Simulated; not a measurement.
# B3Sc2, a composed functional: a self-consistent calculation at fixed positions

Program: an electronic-structure code (development build), plane waves with its own PAW datasets. The cell is a known structure type with other elements put in, then strained and with its atoms displaced. It was generated, and needn't be a real material.

## Input

Lengths are in Å, energies in eV and positions fractional. Keys for the starting density, mixing and convergence are left out.

```yaml
crystal:
  lattice:
    - [-0.001817, 3.275289, 1.4e-05]
    - [3.274855, -0.001817, 0.000269]
    - [1.636087, 1.636712, -5.257593]
  atoms:
    - { symbol: B, position: [0.032726, 0.025737, 0.997037] }
    - { symbol: Sc, position: [0.350064, 0.359024, 0.309748] }
    - { symbol: Sc, position: [0.690294, 0.658927, 0.676528] }
    - { symbol: B, position: [0.137061, 0.13345, 0.729599] }
    - { symbol: B, position: [0.823149, 0.853115, 0.284644] }
kpoints:
  mp_grid: { grid: [6, 6, 4], shift: [0.5, 0.5, 0.5] }
magnetization:
  spin_polarized: false
scf:
  occupations: { method: fermi_dirac }
  lower_state_search: "off"
hamiltonian:
  pseudopotentials: { kind: paw }
  xc:
    exchange: { pbe: { weight: 1.0, kappa: 1.018, mu: 0.2322 } }
    correlation: lyp
basis:
  ecutwfc: 420
```

## Result

- Free energy: -4753.4840 eV per cell, -950.6968 eV per atom (its zero depends on the PAW datasets)
- Energy extrapolated to zero smearing: -4753.4519 eV per cell
- Valence electrons: 31
- k-points at the start of the run: 72
- Spin: not polarised

Electrons near each atom are the smooth valence density's integral over a sphere (radii in Å: B 1.15, Sc 1.40). The spheres may overlap, only waves up to 11 Å⁻¹ are summed, and the values aren't ionic charges.

| Atom | Electrons |
|---|---|
| B 1 | 3.55 |
| Sc 2 | 10.07 |
| Sc 3 | 10.12 |
| B 4 | 3.54 |
| B 5 | 3.47 |

Long-wave Fourier components of the smooth valence density, as its integral over the cell times exp(-iG·r), in electrons:

| h k l | d, Å | Re | Im |
|---|---|---|---|
| 0 0 1 | 5.258 | -5.87 | -0.23 |
| 1 0 0 | 3.127 | -2.89 | 0.73 |
| 1 0 1 | 3.127 | -3.96 | 0.58 |
| 0 1 0 | 3.127 | -4.05 | 0.28 |
| 0 1 1 | 3.127 | -2.82 | -0.14 |
| 0 0 2 | 2.629 | -8.73 | -0.29 |
| 0 1 -1 | 2.393 | 9.23 | -1.35 |
| 1 0 -1 | 2.393 | 9.27 | -2.30 |
| 1 0 2 | 2.393 | 9.34 | -0.60 |
| 0 1 2 | 2.393 | 9.47 | 0.30 |
| 1 -1 0 | 2.317 | 12.5 | -0.54 |
| 1 1 1 | 2.314 | 12.5 | -1.38 |
| 1 -1 1 | 2.120 | -2.03 | 0.07 |
| 1 -1 -1 | 2.120 | -4.32 | 0.38 |

This state isn't known to be the ground state.
